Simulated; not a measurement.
# Y2V2O4, PBE: a self-consistent calculation at fixed positions

Program: an electronic-structure code (development build), plane waves with its own PAW datasets. The cell is a known structure type with other elements put in, at an estimated volume. It was generated, and needn't be a real material.

## Input

Lengths are in Å, energies in eV and positions fractional. Keys for the starting density, mixing and convergence are left out.

```yaml
crystal:
  lattice:
    - [3.5057891, 0.0, 0.0]
    - [1.75289504, -8.00917662, 0.0]
    - [0.0, 0.0, -3.832774]
  atoms:
    - { symbol: "Y", position: [0.331, 0.338, 0.75] }
    - { symbol: "Y", position: [0.669, 0.662, 0.25] }
    - { symbol: V, position: [0.061, 0.878, 0.75], spin: 2, spin_axis: [1.0, 0.0, 0.0] }
    - { symbol: V, position: [0.939, 0.122, 0.25], spin: 2, spin_axis: [1.0, 0.0, 0.0] }
    - { symbol: O, position: [0.945, 0.11, 0.75] }
    - { symbol: O, position: [0.055, 0.89, 0.25] }
    - { symbol: O, position: [0.181, 0.638, 0.75] }
    - { symbol: O, position: [0.819, 0.362, 0.25] }
kpoints:
  mp_grid: { grid: [5, 3, 5], shift: [0.5, 0.5, 0.0] }
magnetization:
  noncollinear: true
  spin_orbit: false
scf:
  occupations: { method: fermi_dirac }
hamiltonian:
  pseudopotentials: { kind: paw }
  xc: pbe
basis:
  ecutwfc: 420
```

## Result

The moments were held by a constraint that the input above leaves out: spin_locking {"lock_directions": true}.

- Free energy: -15799.5351 eV per cell, -1974.9419 eV per atom (its zero depends on the PAW datasets)
- Energy extrapolated to zero smearing: -15799.4519 eV per cell
- Valence electrons: 72
- k-points at the start of the run: 24
- Spin: spinor wavefunctions
- Total spin moment of the cell: about (2.2, 0.0, 0.0) μB

Electrons near each atom are the smooth valence density's integral over a sphere (radii in Å: Y 1.40, V 1.40, O 0.95). The spheres may overlap, only waves up to 11 Å⁻¹ are summed, and the values aren't ionic charges. The spin moments are the program's own, under a smooth weight round each atom that overlaps its neighbours', so an atom can show some of a neighbour's spin and they needn't add up to the total.

| Atom | Electrons | Spin moment (x, y, z), μB |
|---|---|---|
| Y 1 | 8.89 | 0.01, 0.00, 0.00 |
| Y 2 | 8.89 | 0.01, 0.00, 0.00 |
| V 3 | 13.26 | 0.90, 0.00, 0.00 |
| V 4 | 13.26 | 0.90, 0.00, 0.00 |
| O 5 | 5.83 | 0.18, 0.00, 0.00 |
| O 6 | 5.83 | 0.18, 0.00, 0.00 |
| O 7 | 5.67 | 0.07, 0.00, 0.00 |
| O 8 | 5.67 | 0.07, 0.00, 0.00 |

Long-wave Fourier components of the smooth valence density, as its integral over the cell times exp(-iG·r), in electrons:

| h k l | d, Å | Re | Im |
|---|---|---|---|
| 0 1 0 | 8.009 | 8.71 | 0.00 |
| 0 2 0 | 4.005 | -5.31 | 0.00 |
| 0 1 1 | 3.457 | -3.76 | 0.00 |
| 0 1 -1 | 3.457 | 3.76 | 0.00 |
| 1 0 0 | 3.425 | 23.7 | 0.00 |
| 1 1 0 | 3.425 | 23.7 | 0.00 |
| 1 2 0 | 2.931 | 12.9 | 0.00 |
| 1 -1 0 | 2.931 | 12.9 | 0.00 |
| 0 2 1 | 2.769 | -7.72 | 0.00 |
| 0 2 -1 | 2.769 | 7.72 | 0.00 |
| 0 3 0 | 2.670 | 1.72 | 0.00 |
| 1 0 1 | 2.554 | 17.5 | 0.00 |
| 1 0 -1 | 2.554 | -17.5 | 0.00 |
| 1 1 1 | 2.554 | -17.5 | 0.00 |
